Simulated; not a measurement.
# Sm6Ge10, PBE: a self-consistent calculation at fixed positions

Program: an electronic-structure code (development build), plane waves with its own PAW datasets. The cell is strained, with displaced atoms. It was generated, and needn't be a real material.

## Input

Lengths are in Å, energies in eV and positions fractional. Keys for the starting density, mixing and convergence are left out.

```yaml
crystal:
  lattice:
    - [7.031646, -0.098688, 0.102152]
    - [-3.601289, 5.835181, -0.06421]
    - [0.125274, -0.018598, 8.755116]
  atoms:
    - { symbol: Sm, position: [0.338389, 0.022, 0.000502] }
    - { symbol: Sm, position: [0.673559, 0.677982, 0.495831] }
    - { symbol: Sm, position: [0.00209, 0.319711, 0.994098] }
    - { symbol: Sm, position: [0.307854, 0.980274, 0.483376] }
    - { symbol: Sm, position: [0.680587, 0.690906, 0.980641] }
    - { symbol: Sm, position: [0.013906, 0.343408, 0.503746] }
    - { symbol: Ge, position: [0.401614, 0.341429, 0.242786] }
    - { symbol: Ge, position: [0.932822, 0.591457, 0.244779] }
    - { symbol: Ge, position: [0.661441, 0.065448, 0.262539] }
    - { symbol: Ge, position: [0.324345, 0.400614, 0.780807] }
    - { symbol: Ge, position: [0.598753, 0.921522, 0.735177] }
    - { symbol: Ge, position: [0.082937, 0.687761, 0.733338] }
    - { symbol: Ge, position: [0.327991, 0.684113, 0.25655] }
    - { symbol: Ge, position: [0.659559, 0.351013, 0.756722] }
    - { symbol: Ge, position: [0.994858, 4.8e-05, 0.249084] }
    - { symbol: Ge, position: [0.000539, 0.982045, 0.756365] }
kpoints:
  mp_grid: { grid: [3, 3, 2], shift: [0.0, 0.0, 0.0] }
magnetization:
  spin_polarized: false
scf:
  occupations: { method: fermi_dirac }
  lower_state_search: "off"
hamiltonian:
  pseudopotentials: { kind: paw }
  xc: pbe
basis:
  ecutwfc: 420
```

## Result

- Free energy: -92400.0755 eV per cell, -5775.0047 eV per atom (its zero depends on the PAW datasets)
- Energy extrapolated to zero smearing: -92397.8099 eV per cell
- Valence electrons: 236
- k-points at the start of the run: 10
- Spin: not polarised

Electrons near each atom are the smooth valence density's integral over a sphere (radii in Å: Sm 1.40, Ge 1.40). The spheres may overlap, only waves up to 11 Å⁻¹ are summed, and the values aren't ionic charges.

| Atom | Electrons |
|---|---|
| Sm 1 | 13.74 |
| Sm 2 | 13.72 |
| Sm 3 | 13.76 |
| Sm 4 | 13.77 |
| Sm 5 | 13.77 |
| Sm 6 | 13.72 |
| Ge 7 | 12.99 |
| Ge 8 | 13.00 |
| Ge 9 | 13.07 |
| Ge 10 | 13.09 |
| Ge 11 | 12.94 |
| Ge 12 | 13.09 |
| Ge 13 | 13.16 |
| Ge 14 | 13.02 |
| Ge 15 | 13.09 |
| Ge 16 | 13.21 |

Long-wave Fourier components of the smooth valence density, as its integral over the cell times exp(-iG·r), in electrons:

| h k l | d, Å | Re | Im |
|---|---|---|---|
| 0 0 1 | 8.752 | 0.52 | 0.38 |
| 1 -1 0 | 6.084 | 6.04 | -0.48 |
| 1 0 0 | 5.931 | 5.05 | -2.98 |
| 0 1 0 | 5.784 | 5.43 | 5.31 |
| 1 -1 1 | 5.060 | 10.7 | 4.78 |
| 1 0 1 | 4.962 | -6.78 | 0.29 |
| 1 -1 -1 | 4.934 | 2.96 | -6.18 |
| 1 0 -1 | 4.860 | 2.98 | -0.52 |
| 0 1 -1 | 4.834 | -1.64 | -5.08 |
| 0 1 1 | 4.817 | -0.11 | -9.87 |
| 0 0 2 | 4.376 | -44.7 | 8.63 |
| 1 -1 2 | 3.599 | -1.68 | 8.87 |
| 1 0 2 | 3.559 | 1.54 | -4.86 |
| 2 -1 0 | 3.514 | -12.3 | 8.87 |

This state isn't known to be the ground state.
